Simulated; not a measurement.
# Mn3Pd3As3, revPBE: a self-consistent calculation at fixed positions

Program: an electronic-structure code (development build), plane waves with its own PAW datasets. The cell is a known structure type with other elements put in, at an estimated volume. It was generated, and needn't be a real material.

## Input

Lengths are in Å, energies in eV and positions fractional. Keys for the starting density, mixing and convergence are left out.

```yaml
crystal:
  lattice:
    - [6.625164, 0.0, 0.0]
    - [-3.312582, 5.737564, 0.0]
    - [0.0, 0.0, 3.796029]
  atoms:
    - { symbol: Mn, position: [0.58, 0.0, 0.5] }
    - { symbol: Mn, position: [0.42, 0.42, 0.5] }
    - { symbol: Mn, position: [0.0, 0.58, 0.5] }
    - { symbol: Pd, position: [0.255, 0.0, 0.0] }
    - { symbol: Pd, position: [0.745, 0.745, 0.0] }
    - { symbol: Pd, position: [0.0, 0.255, 0.0] }
    - { symbol: As, position: [0.0, 0.0, 0.5] }
    - { symbol: As, position: [0.3333, 0.6667, 0.0] }
    - { symbol: As, position: [0.6667, 0.3333, 0.0] }
kpoints:
  mp_grid: { grid: [3, 3, 5], shift: [0.0, 0.0, 0.5] }
magnetization:
  spin_polarized: false
scf:
  occupations: { method: fermi_dirac }
  lower_state_search: "off"
hamiltonian:
  pseudopotentials: { kind: paw }
  xc: revpbe
basis:
  ecutwfc: 420
```

## Result

- Free energy: -47220.5402 eV per cell, -5246.7267 eV per atom (its zero depends on the PAW datasets)
- Energy extrapolated to zero smearing: -47220.2584 eV per cell
- Valence electrons: 144
- k-points at the start of the run: 12
- Spin: not polarised

Electrons near each atom are the smooth valence density's integral over a sphere (radii in Å: Mn 1.40, Pd 1.40, As 1.40). The spheres may overlap, only waves up to 11 Å⁻¹ are summed, and the values aren't ionic charges.

| Atom | Electrons |
|---|---|
| Mn 1 | 14.14 |
| Mn 2 | 14.13 |
| Mn 3 | 14.14 |
| Pd 4 | 17.45 |
| Pd 5 | 17.45 |
| Pd 6 | 17.45 |
| As 7 | 14.32 |
| As 8 | 14.23 |
| As 9 | 14.23 |

Long-wave Fourier components of the smooth valence density, as its integral over the cell times exp(-iG·r), in electrons:

| h k l | d, Å | Re | Im |
|---|---|---|---|
| 0 1 0 | 5.738 | 4.75 | 0.00 |
| 1 0 0 | 5.738 | 4.75 | 0.00 |
| 1 -1 0 | 5.738 | 4.74 | 0.00 |
| 0 0 1 | 3.796 | 16.9 | 0.00 |
| 1 1 0 | 3.313 | 5.21 | -5.95 |
| 2 -1 0 | 3.313 | 5.21 | 5.95 |
| 1 -2 0 | 3.313 | 5.21 | -5.95 |
| 0 1 1 | 3.166 | -1.28 | 0.00 |
| 0 1 -1 | 3.166 | -1.28 | 0.00 |
| 1 0 1 | 3.166 | -1.28 | 0.00 |
| 1 0 -1 | 3.166 | -1.28 | 0.00 |
| 1 -1 1 | 3.166 | -1.29 | 0.00 |
| 1 -1 -1 | 3.166 | -1.29 | 0.00 |
| 0 2 0 | 2.869 | 9.70 | 0.00 |

This state isn't known to be the ground state.
